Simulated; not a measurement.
# Sn8Ga4Nb20, PBE: a self-consistent calculation at fixed positions

Program: an electronic-structure code (development build), plane waves with its own PAW datasets. The cell is a slab in vacuum. It was generated, and needn't be a real material.

## Input

Lengths are in Å, energies in eV and positions fractional. Keys for the starting density, mixing and convergence are left out.

```yaml
crystal:
  lattice:
    - [8.087489, 0.0, 0.0]
    - [-0.898553, 8.066081, 0.0]
    - [0.0, 0.0, 25.75900224]
  atoms:
    - { symbol: Sn, position: [0.655629, 0.705188, 0.45585069] }
    - { symbol: Sn, position: [0.843156, 0.481423, 0.64233387] }
    - { symbol: Sn, position: [0.225036, 0.454305, 0.38274013] }
    - { symbol: Sn, position: [0.397905, 0.242334, 0.55012339] }
    - { symbol: Sn, position: [0.570326, 0.059261, 0.4059876] }
    - { symbol: Sn, position: [0.773671, 0.894739, 0.58643181] }
    - { symbol: Sn, position: [0.009374, 0.294831, 0.48947562] }
    - { symbol: Sn, position: [0.209475, 0.144689, 0.6645618] }
    - { symbol: Ga, position: [0.074769, 0.919167, 0.38595167] }
    - { symbol: Ga, position: [0.284768, 0.721626, 0.56481472] }
    - { symbol: Ga, position: [0.13397, 0.848279, 0.47549357] }
    - { symbol: Ga, position: [0.320727, 0.627826, 0.66546052] }
    - { symbol: Nb, position: [0.688149, 0.336242, 0.4735231] }
    - { symbol: Nb, position: [0.854435, 0.137065, 0.65755921] }
    - { symbol: Nb, position: [0.544012, 0.437072, 0.38608517] }
    - { symbol: Nb, position: [0.728272, 0.227462, 0.56765931] }
    - { symbol: Nb, position: [0.92158, 0.227348, 0.38843304] }
    - { symbol: Nb, position: [0.11141, 0.041329, 0.57065605] }
    - { symbol: Nb, position: [0.759387, 0.841567, 0.34851108] }
    - { symbol: Nb, position: [0.94447, 0.619608, 0.53729515] }
    - { symbol: Nb, position: [0.313267, 0.49686, 0.49080468] }
    - { symbol: Nb, position: [0.486308, 0.322847, 0.67001828] }
    - { symbol: Nb, position: [0.318324, 0.145965, 0.32998173] }
    - { symbol: Nb, position: [0.475279, 0.964116, 0.51394252] }
    - { symbol: Nb, position: [0.34343, 0.747343, 0.3916125] }
    - { symbol: Nb, position: [0.538688, 0.581411, 0.58189493] }
    - { symbol: Nb, position: [0.940515, 0.579098, 0.41555956] }
    - { symbol: Nb, position: [0.163959, 0.417767, 0.60864183] }
    - { symbol: Nb, position: [0.891273, 0.997021, 0.46956797] }
    - { symbol: Nb, position: [0.02735, 0.786904, 0.65063047] }
    - { symbol: Nb, position: [0.289735, 0.13988, 0.44159792] }
    - { symbol: Nb, position: [0.464784, 0.976211, 0.6299852] }
kpoints:
  mp_grid: { grid: [3, 3, 1], shift: [0.5, 0.0, 0.0] }
magnetization:
  spin_polarized: false
scf:
  occupations: { method: fermi_dirac, width: 0.0254 }
  lower_state_search: "off"
hamiltonian:
  pseudopotentials: { kind: paw }
  xc: pbe
efield:
  axis: 3
  dipole_correction: true
  amplitude: 0.184
basis:
  ecutwfc: 420
```

## Result

- Free energy: -154353.6186 eV per cell, -4823.5506 eV per atom (its zero depends on the PAW datasets)
- Energy extrapolated to zero smearing: -154353.5856 eV per cell
- Valence electrons: 424
- k-points at the start of the run: 5
- Spin: not polarised

Electrons near each atom are the smooth valence density's integral over a sphere (radii in Å: Sn 1.40, Ga 1.40, Nb 1.40). The spheres may overlap, only waves up to 11 Å⁻¹ are summed, and the values aren't ionic charges.

| Atom | Electrons |
|---|---|
| Sn 1 | 12.40 |
| Sn 2 | 12.48 |
| Sn 3 | 12.73 |
| Sn 4 | 12.73 |
| Sn 5 | 12.54 |
| Sn 6 | 12.54 |
| Sn 7 | 12.70 |
| Sn 8 | 12.70 |
| Ga 9 | 12.33 |
| Ga 10 | 12.41 |
| Ga 11 | 12.46 |
| Ga 12 | 12.12 |
| Nb 13 | 11.43 |
| Nb 14 | 11.26 |
| Nb 15 | 11.24 |
| Nb 16 | 11.45 |
| Nb 17 | 11.24 |
| Nb 18 | 11.31 |
| Nb 19 | 11.04 |
| Nb 20 | 11.09 |
| Nb 21 | 11.28 |
| Nb 22 | 11.19 |
| Nb 23 | 11.09 |
| Nb 24 | 11.33 |
| Nb 25 | 11.25 |
| Nb 26 | 11.20 |
| Nb 27 | 11.19 |
| Nb 28 | 11.33 |
| Nb 29 | 11.46 |
| Nb 30 | 11.14 |
| Nb 31 | 11.39 |
| Nb 32 | 11.17 |

Long-wave Fourier components of the smooth valence density, as its integral over the cell times exp(-iG·r), in electrons:

| h k l | d, Å | Re | Im |
|---|---|---|---|
| 0 0 1 | 25.759 | -335 | 26.3 |
| 0 0 2 | 12.880 | 135 | -21.4 |
| 0 0 3 | 8.586 | 36.7 | -11.0 |
| 0 1 0 | 8.066 | 12.8 | -15.7 |
| 1 0 0 | 8.038 | 2.74 | -28.7 |
| 0 1 1 | 7.697 | -3.09 | -0.19 |
| 0 1 -1 | 7.697 | -15.0 | 17.2 |
| 1 0 1 | 7.673 | 0.68 | 19.3 |
| 1 0 -1 | 7.673 | -8.31 | 16.8 |
| 0 1 2 | 6.836 | -3.20 | 12.3 |
| 0 1 -2 | 6.836 | 6.61 | -3.73 |
| 1 0 2 | 6.819 | 0.81 | 3.98 |
| 1 0 -2 | 6.819 | 8.75 | 2.06 |
| 0 0 4 | 6.440 | -89.7 | 36.3 |

This state isn't known to be the ground state.
